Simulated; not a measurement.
# Cd2Au2, HSE06: a self-consistent calculation at fixed positions

Program: an electronic-structure code (development build), plane waves with its own PAW datasets. The cell matches entry 1510072 of the Crystallography Open Database, at 1.002 times its volume per atom.

## Input

Lengths are in Å, energies in eV and positions fractional. Keys for the starting density, mixing and convergence are left out.

```yaml
crystal:
  lattice:
    - [4.768319, 0.0, 0.0]
    - [0.0, 3.156528, 0.0]
    - [0.0, 0.0, 4.868299]
  atoms:
    - { symbol: Cd, position: [0.25, 0.0, 0.312] }
    - { symbol: Cd, position: [0.75, 0.0, 0.688] }
    - { symbol: Au, position: [0.25, 0.5, 0.812] }
    - { symbol: Au, position: [0.75, 0.5, 0.188] }
kpoints:
  mp_grid: { grid: [2, 4, 2], shift: [0, 0, 0] }
magnetization:
  spin_polarized: false
scf:
  occupations: { method: fermi_dirac }
hamiltonian:
  pseudopotentials: { kind: paw }
  xc: hse06
basis:
  ecutwfc: 420
```

## Result

The hybrid ran on the mesh above. Its free energy and density were then corrected to a 4×6×4 mesh, by adding the change that a PBE run showed between the two meshes.

- Free energy: -42821.6946 eV per cell, -10705.4236 eV per atom (its zero depends on the PAW datasets)
- Valence electrons: 78
- k-points at the start of the run: 12
- Spin: not polarised

Electrons near each atom are the smooth valence density's integral over a sphere (radii in Å: Cd 1.40, Au 1.40). The spheres may overlap, only waves up to 11 Å⁻¹ are summed, and the values aren't ionic charges.

| Atom | Electrons |
|---|---|
| Cd 1 | 18.80 |
| Cd 2 | 18.80 |
| Au 3 | 17.87 |
| Au 4 | 17.87 |

Long-wave Fourier components of the smooth valence density, as its integral over the cell times exp(-iG·r), in electrons:

| h k l | d, Å | Re | Im |
|---|---|---|---|
| 0 0 1 | 4.868 | -0.94 | 0.00 |
| 1 0 1 | 3.406 | -2.87 | 0.00 |
| 1 0 -1 | 3.406 | 2.87 | 0.00 |
| 0 1 0 | 3.156 | 3.31 | 0.00 |
| 0 1 1 | 2.648 | -17.2 | 0.00 |
| 0 1 -1 | 2.648 | -17.2 | 0.00 |
| 0 0 2 | 2.434 | -29.5 | 0.00 |
| 2 0 0 | 2.384 | -40.6 | 0.00 |
| 1 1 1 | 2.315 | -36.4 | 0.00 |
| 1 1 -1 | 2.315 | 36.4 | 0.00 |
| 1 -1 1 | 2.315 | -36.4 | 0.00 |
| 1 -1 -1 | 2.315 | 36.4 | 0.00 |
| 1 0 2 | 2.168 | 25.6 | 0.00 |
| 1 0 -2 | 2.168 | -25.6 | 0.00 |

This state isn't known to be the ground state.
